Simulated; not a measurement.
# TeRb2Cl6, a composed functional: a self-consistent calculation at fixed positions

Program: an electronic-structure code (development build), plane waves with its own PAW datasets. The cell is a known structure type with other elements put in, then strained and with its atoms displaced. It was generated, and needn't be a real material.

## Input

Lengths are in Å, energies in eV and positions fractional. Keys for the starting density, mixing and convergence are left out.

```yaml
crystal:
  lattice:
    - [0.024732, 7.519201, -0.005678]
    - [7.403855, 0.024732, -0.00234]
    - [3.715948, 3.775982, -5.25266]
  atoms:
    - { symbol: Te, position: [0.007439, 0.994154, 0.003111] }
    - { symbol: Rb, position: [0.24051, 0.742167, 0.517026] }
    - { symbol: Rb, position: [0.75236, 0.255114, 0.49791] }
    - { symbol: Cl, position: [0.245574, 0.260758, 0.499354] }
    - { symbol: Cl, position: [0.762118, 0.758802, 0.486315] }
    - { symbol: Cl, position: [0.255142, 0.248273, 0.997299] }
    - { symbol: Cl, position: [0.25672, 0.745242, 0.00269] }
    - { symbol: Cl, position: [0.74251, 0.756337, 0.991851] }
    - { symbol: Cl, position: [0.742035, 0.251041, 0.001315] }
kpoints:
  mp_grid: { grid: [3, 3, 4], shift: [0.5, 0.0, 0.0] }
magnetization:
  spin_polarized: false
scf:
  occupations: { method: fermi_dirac, width: 0.0857 }
  lower_state_search: "off"
hamiltonian:
  pseudopotentials: { kind: paw }
  xc: { exchange: r2scan, correlation: pbe }
basis:
  ecutwfc: 500
```

## Result

- Free energy: -20064.2634 eV per cell, -2229.3626 eV per atom (its zero depends on the PAW datasets)
- Energy extrapolated to zero smearing: -20064.2634 eV per cell
- Valence electrons: 76
- k-points at the start of the run: 19
- Spin: not polarised

Electrons near each atom are the smooth valence density's integral over a sphere (radii in Å: Te 1.40, Rb 1.40, Cl 1.28). The spheres may overlap, only waves up to 11 Å⁻¹ are summed, and the values aren't ionic charges.

| Atom | Electrons |
|---|---|
| Te 1 | 13.62 |
| Rb 2 | 7.44 |
| Rb 3 | 7.44 |
| Cl 4 | 6.19 |
| Cl 5 | 6.20 |
| Cl 6 | 6.18 |
| Cl 7 | 6.18 |
| Cl 8 | 6.17 |
| Cl 9 | 6.17 |

Long-wave Fourier components of the smooth valence density, as the integral over the cell of the density times exp(-iG·r), in electrons:

| h k l | d, Å | Re | Im |
|---|---|---|---|
| 1 0 1 | 6.117 | 12.3 | -0.78 |
| 1 0 0 | 6.108 | 13.5 | -0.59 |
| 0 1 1 | 6.052 | 13.6 | 0.26 |
| 0 1 0 | 6.048 | 12.8 | 0.42 |
| 1 1 1 | 5.293 | 10.8 | -0.90 |
| 1 -1 0 | 5.258 | 10.7 | -0.48 |
| 0 0 1 | 5.249 | 10.9 | 0.11 |
| 2 0 1 | 3.760 | 12.1 | -1.68 |
| 1 1 2 | 3.730 | 12.0 | -1.87 |
| 1 1 0 | 3.724 | 12.0 | 1.20 |
| 1 -1 1 | 3.716 | 11.9 | -1.51 |
| 1 -1 -1 | 3.714 | 12.0 | -0.14 |
| 0 2 1 | 3.702 | 11.9 | -0.57 |
| 2 1 2 | 3.203 | 9.50 | -0.87 |

This state isn't known to be the ground state.
